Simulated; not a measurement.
# Ru2Sb4, a composed functional: a self-consistent calculation at fixed positions

Program: an electronic-structure code (development build), plane waves with its own PAW datasets. The cell is a known structure type with other elements put in, at an estimated volume. It was generated, and needn't be a real material.

## Input

Lengths are in Å, energies in eV and positions fractional. Keys for the starting density, mixing and convergence are left out.

```yaml
crystal:
  lattice:
    - [6.031843, 0.0, 0.0]
    - [0.0, 6.78944, 0.0]
    - [0.0, 0.0, 3.259943]
  atoms:
    - { symbol: Ru, position: [0.0, 0.0, 0.0] }
    - { symbol: Ru, position: [0.5, 0.5, 0.5] }
    - { symbol: Sb, position: [0.1848, 0.3596, 0.0] }
    - { symbol: Sb, position: [0.8152, 0.6404, 0.0] }
    - { symbol: Sb, position: [0.6848, 0.1404, 0.5] }
    - { symbol: Sb, position: [0.3152, 0.8596, 0.5] }
kpoints:
  mp_grid: { grid: [3, 3, 6], shift: [0.0, 0.0, 0.5] }
magnetization:
  spin_polarized: false
scf:
  occupations: { method: gaussian, width: 0.0539 }
  lower_state_search: "off"
hamiltonian:
  pseudopotentials: { kind: paw }
  xc: { exchange: { b88: 0.7, slater: 0.3 }, correlation: vwn5 }
basis:
  ecutwfc: 420
```

## Result

- Free energy: -37760.8127 eV per cell, -6293.4688 eV per atom (its zero depends on the PAW datasets)
- Energy extrapolated to zero smearing: -37760.8126 eV per cell
- Valence electrons: 92
- k-points at the start of the run: 12
- Spin: not polarised

Electrons near each atom are the smooth valence density's integral over a sphere (radii in Å: Ru 1.40, Sb 1.40). The spheres may overlap, only waves up to 11 Å⁻¹ are summed, and the values aren't ionic charges.

| Atom | Electrons |
|---|---|
| Ru 1 | 15.25 |
| Ru 2 | 15.25 |
| Sb 3 | 13.22 |
| Sb 4 | 13.22 |
| Sb 5 | 13.22 |
| Sb 6 | 13.22 |

Long-wave Fourier components of the smooth valence density, as its integral over the cell times exp(-iG·r), in electrons:

| h k l | d, Å | Re | Im |
|---|---|---|---|
| 1 1 0 | 4.509 | 13.7 | 0.00 |
| 1 -1 0 | 4.509 | 13.7 | 0.00 |
| 0 2 0 | 3.395 | 14.0 | 0.00 |
| 2 0 0 | 3.016 | -4.87 | 0.00 |
| 1 2 0 | 2.958 | 31.5 | 0.00 |
| 1 -2 0 | 2.958 | -31.5 | 0.00 |
| 0 1 1 | 2.939 | -3.16 | 0.00 |
| 0 1 -1 | 2.939 | -3.16 | 0.00 |
| 1 0 1 | 2.868 | 32.4 | 0.00 |
| 1 0 -1 | 2.868 | 32.4 | 0.00 |
| 2 1 0 | 2.756 | -18.6 | 0.00 |
| 2 -1 0 | 2.756 | 18.6 | 0.00 |
| 1 1 1 | 2.642 | -22.5 | 0.00 |
| 1 1 -1 | 2.642 | -22.5 | 0.00 |

This state isn't known to be the ground state.
